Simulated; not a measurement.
# Yb4H8, r2SCAN: a self-consistent calculation at fixed positions

Program: an electronic-structure code (development build), plane waves with its own PAW datasets. The cell is a known structure type with other elements put in, at an estimated volume. It was generated, and needn't be a real material.

## Input

Lengths are in Å, energies in eV and positions fractional. Keys for the starting density, mixing and convergence are left out.

```yaml
crystal:
  lattice:
    - [5.817172, 0.0, 0.0]
    - [0.0, 3.539347, 0.0]
    - [0.0, 0.0, 6.709467]
  atoms:
    - { symbol: Yb, position: [0.26, 0.25, 0.3873] }
    - { symbol: Yb, position: [0.24, 0.75, 0.8873] }
    - { symbol: Yb, position: [0.76, 0.25, 0.1127] }
    - { symbol: Yb, position: [0.74, 0.75, 0.6127] }
    - { symbol: H, position: [0.0284, 0.25, 0.6785] }
    - { symbol: H, position: [0.4716, 0.75, 0.1785] }
    - { symbol: H, position: [0.5284, 0.25, 0.8215] }
    - { symbol: H, position: [0.9716, 0.75, 0.3215] }
    - { symbol: H, position: [0.1444, 0.25, 0.0721] }
    - { symbol: H, position: [0.3556, 0.75, 0.5721] }
    - { symbol: H, position: [0.6444, 0.25, 0.4279] }
    - { symbol: H, position: [0.8556, 0.75, 0.9279] }
kpoints:
  mp_grid: { grid: [3, 5, 3], shift: [0.0, 0.0, 0.0] }
magnetization:
  spin_polarized: false
scf:
  occupations: { method: fermi_dirac }
  lower_state_search: standard
hamiltonian:
  pseudopotentials: { kind: paw }
  xc: r2scan
basis:
  ecutwfc: 500
```

## Result

- Free energy: -55359.3880 eV per cell, -4613.2823 eV per atom (its zero depends on the PAW datasets)
- Energy extrapolated to zero smearing: -55359.3376 eV per cell
- Valence electrons: 104
- k-points at the start of the run: 12
- Spin: not polarised

Electrons near each atom are the smooth valence density's integral over a sphere (radii in Å: Yb 1.40, H 0.66). The spheres may overlap, only waves up to 11 Å⁻¹ are summed, and the values aren't ionic charges.

| Atom | Electrons |
|---|---|
| Yb 1 | 22.10 |
| Yb 2 | 22.10 |
| Yb 3 | 22.10 |
| Yb 4 | 22.10 |
| H 5 | 0.64 |
| H 6 | 0.64 |
| H 7 | 0.64 |
| H 8 | 0.64 |
| H 9 | 0.71 |
| H 10 | 0.71 |
| H 11 | 0.71 |
| H 12 | 0.71 |

Long-wave Fourier components of the smooth valence density, as its integral over the cell times exp(-iG·r), in electrons:

| h k l | d, Å | Re | Im |
|---|---|---|---|
| 1 0 1 | 4.395 | 4.25 | 0.00 |
| 1 0 -1 | 4.395 | 4.25 | 0.00 |
| 0 0 2 | 3.355 | 10.9 | 0.00 |
| 0 1 1 | 3.131 | -42.6 | 0.00 |
| 0 1 -1 | 3.131 | 42.6 | 0.00 |
| 2 0 0 | 2.909 | -62.2 | 0.00 |
| 1 0 2 | 2.906 | 61.5 | 0.00 |
| 1 0 -2 | 2.906 | -61.5 | 0.00 |
| 1 1 1 | 2.757 | 45.6 | 0.00 |
| 1 1 -1 | 2.757 | 45.6 | 0.00 |
| 1 -1 1 | 2.757 | -45.6 | 0.00 |
| 1 -1 -1 | 2.757 | -45.6 | 0.00 |
| 2 0 1 | 2.669 | 4.61 | 0.00 |
| 2 0 -1 | 2.669 | -4.61 | 0.00 |

This state isn't known to be the ground state.
